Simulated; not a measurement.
# IAs4O6Lu, a composed functional: a self-consistent calculation at fixed positions

Program: an electronic-structure code (development build), plane waves with its own PAW datasets. The cell is a known structure type with other elements put in, at an estimated volume. It was generated, and needn't be a real material.

## Input

Lengths are in Å, energies in eV and positions fractional. Keys for the starting density, mixing and convergence are left out.

```yaml
crystal:
  lattice:
    - [2.573046, 4.456645, 0.0]
    - [-2.573046, 4.456645, 0.0]
    - [0.0, 0.0, 8.934768]
  atoms:
    - { symbol: I, position: [0.0, 0.0, 0.0] }
    - { symbol: As, position: [0.3333, 0.3334, 0.21503] }
    - { symbol: As, position: [0.6666, 0.6667, 0.21503] }
    - { symbol: As, position: [0.3333, 0.3334, 0.78497] }
    - { symbol: As, position: [0.6667, 0.6667, 0.78497] }
    - { symbol: O, position: [0.5, 0.5, 0.3209] }
    - { symbol: O, position: [0.5, 0.0, 0.3209] }
    - { symbol: O, position: [0.0, 0.5, 0.3209] }
    - { symbol: O, position: [0.0, 0.5, 0.6791] }
    - { symbol: O, position: [0.5, 0.0, 0.6791] }
    - { symbol: O, position: [0.5, 0.5, 0.6791] }
    - { symbol: Lu, position: [0.0, 0.0, 0.5] }
kpoints:
  mp_grid: { grid: [4, 4, 2], shift: [0.0, 0.0, 0.0] }
magnetization:
  spin_polarized: false
scf:
  occupations: { method: fermi_dirac, width: 0.0272 }
  lower_state_search: "off"
hamiltonian:
  pseudopotentials: { kind: paw }
  xc: { exchange: r2scan, correlation: pbe }
basis:
  ecutwfc: 500
```

## Result

- Free energy: -45132.2879 eV per cell, -3761.0240 eV per atom (its zero depends on the PAW datasets)
- Energy extrapolated to zero smearing: -45132.2799 eV per cell
- Valence electrons: 138
- k-points at the start of the run: 14
- Spin: not polarised

Electrons near each atom are the smooth valence density's integral over a sphere (radii in Å: I 1.40, As 1.40, O 0.95, Lu 1.40). The spheres may overlap, only waves up to 11 Å⁻¹ are summed, and the values aren't ionic charges.

| Atom | Electrons |
|---|---|
| I 1 | 15.10 |
| As 2 | 15.43 |
| As 3 | 15.43 |
| As 4 | 15.43 |
| As 5 | 15.43 |
| O 6 | 5.91 |
| O 7 | 5.91 |
| O 8 | 5.91 |
| O 9 | 5.91 |
| O 10 | 5.91 |
| O 11 | 5.91 |
| Lu 12 | 22.56 |

Long-wave Fourier components of the smooth valence density, as its integral over the cell times exp(-iG·r), in electrons:

| h k l | d, Å | Re | Im |
|---|---|---|---|
| 0 0 1 | 8.935 | -10.2 | 0.00 |
| 0 0 2 | 4.467 | -29.6 | 0.00 |
| 0 1 0 | 4.457 | -0.94 | 0.01 |
| 1 1 0 | 4.457 | -0.93 | 0.00 |
| 1 0 0 | 4.457 | -0.93 | 0.00 |
| 0 1 1 | 3.988 | -7.95 | 0.00 |
| 0 1 -1 | 3.988 | -7.95 | 0.00 |
| 1 0 1 | 3.988 | -7.95 | 0.01 |
| 1 0 -1 | 3.988 | -7.94 | -0.01 |
| 1 1 1 | 3.988 | -7.95 | -0.01 |
| 1 1 -1 | 3.988 | -7.94 | 0.01 |
| 0 1 2 | 3.155 | 52.0 | -0.01 |
| 0 1 -2 | 3.155 | 52.0 | -0.01 |
| 1 0 2 | 3.155 | 52.0 | 0.01 |

This state isn't known to be the ground state.
